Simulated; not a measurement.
# NbO3Sr, r2SCAN +U: a self-consistent calculation at fixed positions

Program: an electronic-structure code (development build), plane waves with its own PAW datasets. The cell is a known structure type with other elements put in, at an estimated volume. It was generated, and needn't be a real material.

## Input

Lengths are in Å, energies in eV and positions fractional. Keys for the starting density, mixing and convergence are left out.

```yaml
crystal:
  lattice:
    - [4.16147831, 0.0, 0.0]
    - [0.0, 4.16147831, 0.0]
    - [0.0, 0.0, 4.16147831]
  atoms:
    - { symbol: Nb, position: [0.0, 0.0, 0.0], spin: 1.0 }
    - { symbol: O, position: [0.5, 0.0, 0.0] }
    - { symbol: O, position: [0.0, 0.5, 0.0] }
    - { symbol: O, position: [0.0, 0.0, 0.5] }
    - { symbol: Sr, position: [0.5, 0.5, 0.5] }
kpoints:
  mp_grid: { grid: [4, 4, 4], shift: [0.0, 0.0, 0.0] }
magnetization:
  spin_polarized: true
scf:
  occupations: { method: gaussian, width: 0.0494 }
  lower_state_search: "off"
hamiltonian:
  pseudopotentials: { kind: paw }
  xc: r2scan
  hubbard:
    projectors: all-electron-ortho-atomic
    sites: [{ species: Nb, l: d, u_eff: 1.57 }]
basis:
  ecutwfc: 500
```

## Result

- Free energy: -9830.0939 eV per cell, -1966.0188 eV per atom (its zero depends on the PAW datasets)
- Energy extrapolated to zero smearing: -9830.0935 eV per cell
- Valence electrons: 41
- k-points at the start of the run: 10
- Spin: collinear
- Total spin moment of the cell: about 0.9 μB

Electrons near each atom are the smooth valence density's integral over a sphere (radii in Å: Nb 1.40, O 0.95, Sr 1.40). The spheres may overlap, only waves up to 11 Å⁻¹ are summed, and the values aren't ionic charges. The spin moments are the program's own, from other spheres that don't overlap.

| Atom | Electrons | Spin moment, μB |
|---|---|---|
| Nb 1 | 11.56 | 0.48 |
| O 2 | 5.73 | -0.01 |
| O 3 | 5.73 | -0.01 |
| O 4 | 5.73 | -0.01 |
| Sr 5 | 7.94 | 0.00 |

Eigenvalues of the Hubbard occupation matrices (spin up; spin down):

- Nb 1 4d: 0.30 0.30 0.52 0.52 0.52; 0.21 0.21 0.21 0.30 0.30

Long-wave Fourier components of the smooth valence density, as its integral over the cell times exp(-iG·r), in electrons:

| h k l | d, Å | Re | Im |
|---|---|---|---|
| 0 0 1 | 4.162 | 7.80 | 0.00 |
| 0 1 0 | 4.162 | 7.80 | 0.00 |
| 1 0 0 | 4.162 | 7.80 | 0.00 |
| 0 1 1 | 2.943 | 6.51 | 0.00 |
| 0 1 -1 | 2.943 | 6.51 | 0.00 |
| 1 0 1 | 2.943 | 6.51 | 0.00 |
| 1 0 -1 | 2.943 | 6.51 | 0.00 |
| 1 1 0 | 2.943 | 6.51 | 0.00 |
| 1 -1 0 | 2.943 | 6.51 | 0.00 |
| 1 1 1 | 2.403 | -9.70 | 0.00 |
| 1 1 -1 | 2.403 | -9.70 | 0.00 |
| 1 -1 1 | 2.403 | -9.70 | 0.00 |
| 1 -1 -1 | 2.403 | -9.70 | 0.00 |
| 0 0 2 | 2.081 | 16.2 | 0.00 |

This state isn't known to be the ground state.
